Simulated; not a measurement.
# Cu4Ga4O8, PBE: a self-consistent calculation at fixed positions

Program: an electronic-structure code (development build), plane waves with its own PAW datasets. The cell matches entry 4342352 of the Crystallography Open Database, at 1.008 times its volume per atom.

## Input

Lengths are in Å, energies in eV and positions fractional. Keys for the starting density, mixing and convergence are left out.

```yaml
crystal:
  lattice:
    - [5.475169, 0.0, 0.0]
    - [0.0, 6.628446, 0.0]
    - [0.0, 0.0, 5.288784]
  atoms:
    - { symbol: Cu, position: [0.4414, 0.1285, 0.5046] }
    - { symbol: Cu, position: [0.5586, 0.8715, 0.0046] }
    - { symbol: Cu, position: [0.0586, 0.6285, 0.0046] }
    - { symbol: Cu, position: [0.9414, 0.3715, 0.5046] }
    - { symbol: Ga, position: [0.0782, 0.1233, 0.0] }
    - { symbol: Ga, position: [0.9218, 0.8767, 0.5] }
    - { symbol: Ga, position: [0.4218, 0.6233, 0.5] }
    - { symbol: Ga, position: [0.5782, 0.3767, 0.0] }
    - { symbol: O, position: [0.4071, 0.1408, 0.9094] }
    - { symbol: O, position: [0.5929, 0.8592, 0.4094] }
    - { symbol: O, position: [0.0929, 0.6408, 0.4094] }
    - { symbol: O, position: [0.9071, 0.3592, 0.9094] }
    - { symbol: O, position: [0.4418, 0.6002, 0.8488] }
    - { symbol: O, position: [0.5582, 0.3998, 0.3488] }
    - { symbol: O, position: [0.0582, 0.1002, 0.3488] }
    - { symbol: O, position: [0.9418, 0.8998, 0.8488] }
kpoints:
  mp_grid: { grid: [4, 3, 4], shift: [0.0, 0.5, 0.0] }
magnetization:
  spin_polarized: false
scf:
  occupations: { method: fermi_dirac }
  lower_state_search: "off"
hamiltonian:
  pseudopotentials: { kind: paw }
  xc: pbe
basis:
  ecutwfc: 420
```

## Result

- Free energy: -46170.7518 eV per cell, -2885.6720 eV per atom (its zero depends on the PAW datasets)
- Energy extrapolated to zero smearing: -46170.6954 eV per cell
- Valence electrons: 176
- k-points at the start of the run: 18
- Spin: not polarised

Electrons near each atom are the smooth valence density's integral over a sphere (radii in Å: Cu 1.40, Ga 1.40, O 0.95). The spheres may overlap, only waves up to 11 Å⁻¹ are summed, and the values aren't ionic charges.

| Atom | Electrons |
|---|---|
| Cu 1 | 18.54 |
| Cu 2 | 18.54 |
| Cu 3 | 18.54 |
| Cu 4 | 18.54 |
| Ga 5 | 13.21 |
| Ga 6 | 13.21 |
| Ga 7 | 13.21 |
| Ga 8 | 13.21 |
| O 9 | 5.73 |
| O 10 | 5.73 |
| O 11 | 5.73 |
| O 12 | 5.73 |
| O 13 | 5.74 |
| O 14 | 5.74 |
| O 15 | 5.74 |
| O 16 | 5.74 |

Long-wave Fourier components of the smooth valence density, as the integral over the cell of the density times exp(-iG·r), in electrons:

| h k l | d, Å | Re | Im |
|---|---|---|---|
| 1 1 0 | 4.221 | -11.4 | 0.00 |
| 1 -1 0 | 4.221 | -11.4 | 0.00 |
| 0 1 1 | 4.134 | 0.07 | 11.9 |
| 0 1 -1 | 4.134 | -0.07 | 11.9 |
| 0 2 0 | 3.314 | 0.22 | 0.00 |
| 1 1 1 | 3.299 | -0.51 | 0.01 |
| 1 1 -1 | 3.299 | 0.51 | 0.01 |
| 1 -1 1 | 3.299 | -0.51 | 0.01 |
| 1 -1 -1 | 3.299 | 0.51 | 0.01 |
| 1 2 0 | 2.835 | -52.2 | 0.00 |
| 1 -2 0 | 2.835 | 52.2 | 0.00 |
| 2 0 0 | 2.738 | 79.5 | 0.00 |
| 0 0 2 | 2.644 | 90.0 | 27.2 |
| 2 1 0 | 2.530 | 12.1 | 0.00 |

This state isn't known to be the ground state.
